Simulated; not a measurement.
# AgSb2F12, revPBE: a self-consistent calculation at fixed positions

Program: an electronic-structure code (development build), plane waves with its own PAW datasets. The cell is strained, with displaced atoms. It was generated, and needn't be a real material.

## Input

Lengths are in Å, energies in eV and positions fractional. Keys for the starting density, mixing and convergence are left out.

```yaml
crystal:
  lattice:
    - [5.308186, -0.009568, -0.005891]
    - [2.313083, 4.969868, -0.008355]
    - [0.138797, 2.298214, 8.636665]
  atoms:
    - { symbol: Ag, position: [0.464024, 0.541989, 0.479922] }
    - { symbol: Sb, position: [0.721723, 0.003996, 0.229201] }
    - { symbol: Sb, position: [0.263443, 0.00444, 0.738805] }
    - { symbol: F, position: [0.326566, 0.229872, 0.228277] }
    - { symbol: F, position: [0.661721, 0.720534, 0.77914] }
    - { symbol: F, position: [0.790513, 0.202377, 0.366113] }
    - { symbol: F, position: [0.198213, 0.786455, 0.645791] }
    - { symbol: F, position: [0.655784, 0.762677, 0.123247] }
    - { symbol: F, position: [0.326083, 0.209989, 0.882579] }
    - { symbol: F, position: [0.840651, 0.225354, 0.049384] }
    - { symbol: F, position: [0.236232, 0.788079, 0.907028] }
    - { symbol: F, position: [0.73517, 0.746485, 0.441769] }
    - { symbol: F, position: [0.256073, 0.247523, 0.540333] }
    - { symbol: F, position: [0.072339, 0.822942, 0.28355] }
    - { symbol: F, position: [0.854492, 0.245297, 0.69214] }
kpoints:
  mp_grid: { grid: [4, 4, 2], shift: [0.0, 0.0, 0.5] }
magnetization:
  spin_polarized: false
scf:
  occupations: { method: fermi_dirac }
  lower_state_search: "off"
hamiltonian:
  pseudopotentials: { kind: paw }
  xc: revpbe
basis:
  ecutwfc: 420
```

## Result

- Free energy: -30289.4236 eV per cell, -2019.2949 eV per atom (its zero depends on the PAW datasets)
- Energy extrapolated to zero smearing: -30289.2978 eV per cell
- Valence electrons: 133
- k-points at the start of the run: 16
- Spin: not polarised

Electrons near each atom are the smooth valence density's integral over a sphere (radii in Å: Ag 1.40, Sb 1.40, F 0.96). The spheres may overlap, only waves up to 11 Å⁻¹ are summed, and the values aren't ionic charges.

| Atom | Electrons |
|---|---|
| Ag 1 | 17.69 |
| Sb 2 | 14.24 |
| Sb 3 | 14.65 |
| F 4 | 6.68 |
| F 5 | 6.65 |
| F 6 | 6.72 |
| F 7 | 6.85 |
| F 8 | 6.67 |
| F 9 | 6.64 |
| F 10 | 6.62 |
| F 11 | 6.85 |
| F 12 | 6.69 |
| F 13 | 6.72 |
| F 14 | 6.89 |
| F 15 | 6.69 |

Long-wave Fourier components of the smooth valence density, as the integral over the cell of the density times exp(-iG·r), in electrons:

| h k l | d, Å | Re | Im |
|---|---|---|---|
| 0 0 1 | 8.639 | -17.9 | -1.33 |
| 0 1 0 | 4.808 | 18.0 | 2.95 |
| 1 0 0 | 4.793 | -14.6 | -2.77 |
| 0 1 1 | 4.750 | 13.8 | -4.56 |
| 1 1 0 | 4.494 | 12.3 | -7.50 |
| 1 0 -1 | 4.377 | -19.8 | 2.82 |
| 0 0 2 | 4.320 | -12.6 | 1.92 |
| 1 1 1 | 4.252 | 17.1 | 0.37 |
| 1 0 1 | 4.028 | 35.4 | 4.36 |
| 0 1 -1 | 3.808 | 17.7 | -1.27 |
| 1 1 -1 | 3.766 | -41.6 | -3.59 |
| 0 1 2 | 3.722 | -37.6 | -5.62 |
| 1 0 -2 | 3.377 | -14.4 | 2.76 |
| 1 1 2 | 3.373 | 6.98 | 1.43 |

This state isn't known to be the ground state.
